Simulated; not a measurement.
# NiMn3N, PBE with spin-orbit coupling: a self-consistent calculation at fixed positions

Program: an electronic-structure code (development build), plane waves with its own PAW datasets. The cell is strained, with displaced atoms. It was generated, and needn't be a real material.

## Input

Lengths are in Å, energies in eV and positions fractional. Keys for the starting density, mixing and convergence are left out.

```yaml
crystal:
  lattice:
    - [3.888951, 0.024451, -0.046768]
    - [0.024451, 3.895187, 0.023143]
    - [-0.046768, 0.023143, 4.021404]
  atoms:
    - { symbol: Ni, position: [0.982914, 0.001534, 0.986363], spin: 2, spin_axis: [0.99991, 0.00629, -0.01202] }
    - { symbol: Mn, position: [0.032817, 0.480013, 0.477042], spin: 4.5, spin_axis: [0.99991, 0.00629, -0.01202] }
    - { symbol: Mn, position: [0.477827, 0.05993, 0.511367], spin: 4.5, spin_axis: [0.99991, 0.00629, -0.01202] }
    - { symbol: Mn, position: [0.502362, 0.523288, 0.991791], spin: 4.5, spin_axis: [0.99991, 0.00629, -0.01202] }
    - { symbol: "N", position: [0.487688, 0.481565, 0.489583] }
kpoints:
  mp_grid: { grid: [5, 5, 5], shift: [0.5, 0.0, 0.0] }
magnetization:
  noncollinear: true
  spin_orbit: true
scf:
  occupations: { method: fermi_dirac, width: 0.1187 }
hamiltonian:
  pseudopotentials: { kind: paw_fr }
  xc: pbe
basis:
  ecutwfc: 420
```

## Result

- Free energy: -17920.6787 eV per cell, -3584.1357 eV per atom (its zero depends on the PAW datasets)
- Energy extrapolated to zero smearing: -17920.5860 eV per cell
- Valence electrons: 68
- k-points at the start of the run: 125
- Spin: spinor wavefunctions
- Total spin moment of the cell: about (-0.3, 0.8, -0.6) μB

Electrons near each atom are the smooth valence density's integral over a sphere (radii in Å: Ni 1.38, Mn 1.40, N 1.02). The spheres may overlap, only waves up to 11 Å⁻¹ are summed, and the values aren't ionic charges. The spin moments are the program's own, under a smooth weight round each atom that overlaps its neighbours', so an atom can show some of a neighbour's spin and they needn't add up to the total.

| Atom | Electrons | Spin moment (x, y, z), μB |
|---|---|---|
| Ni 1 | 17.45 | -0.04, 0.10, -0.09 |
| Mn 2 | 15.03 | 0.68, 0.67, 2.33 |
| Mn 3 | 15.32 | -0.12, -2.07, -1.21 |
| Mn 4 | 14.64 | -0.82, 2.13, -1.61 |
| N 5 | 5.40 | 0.00, -0.09, -0.03 |

Long-wave Fourier components of the smooth valence density, as the integral over the cell of the density times exp(-iG·r), in electrons:

| h k l | d, Å | Re | Im |
|---|---|---|---|
| 0 0 1 | 4.020 | -0.61 | 0.80 |
| 0 1 0 | 3.895 | -1.21 | -4.77 |
| 1 0 0 | 3.888 | -0.83 | -2.62 |
| 1 0 -1 | 2.829 | 6.81 | 6.57 |
| 0 1 1 | 2.814 | 6.98 | 9.57 |
| 0 1 -1 | 2.781 | 6.94 | 3.70 |
| 1 1 0 | 2.769 | 6.38 | 3.49 |
| 1 0 1 | 2.762 | 6.05 | 3.91 |
| 1 -1 0 | 2.734 | 7.96 | 1.02 |
| 1 1 -1 | 2.290 | 34.0 | -5.32 |
| 1 -1 -1 | 2.288 | 32.0 | 2.13 |
| 1 1 1 | 2.272 | 33.7 | -1.55 |
| 1 -1 1 | 2.235 | 32.5 | 5.77 |
| 0 0 2 | 2.010 | 34.7 | 3.92 |

This state isn't known to be the ground state.
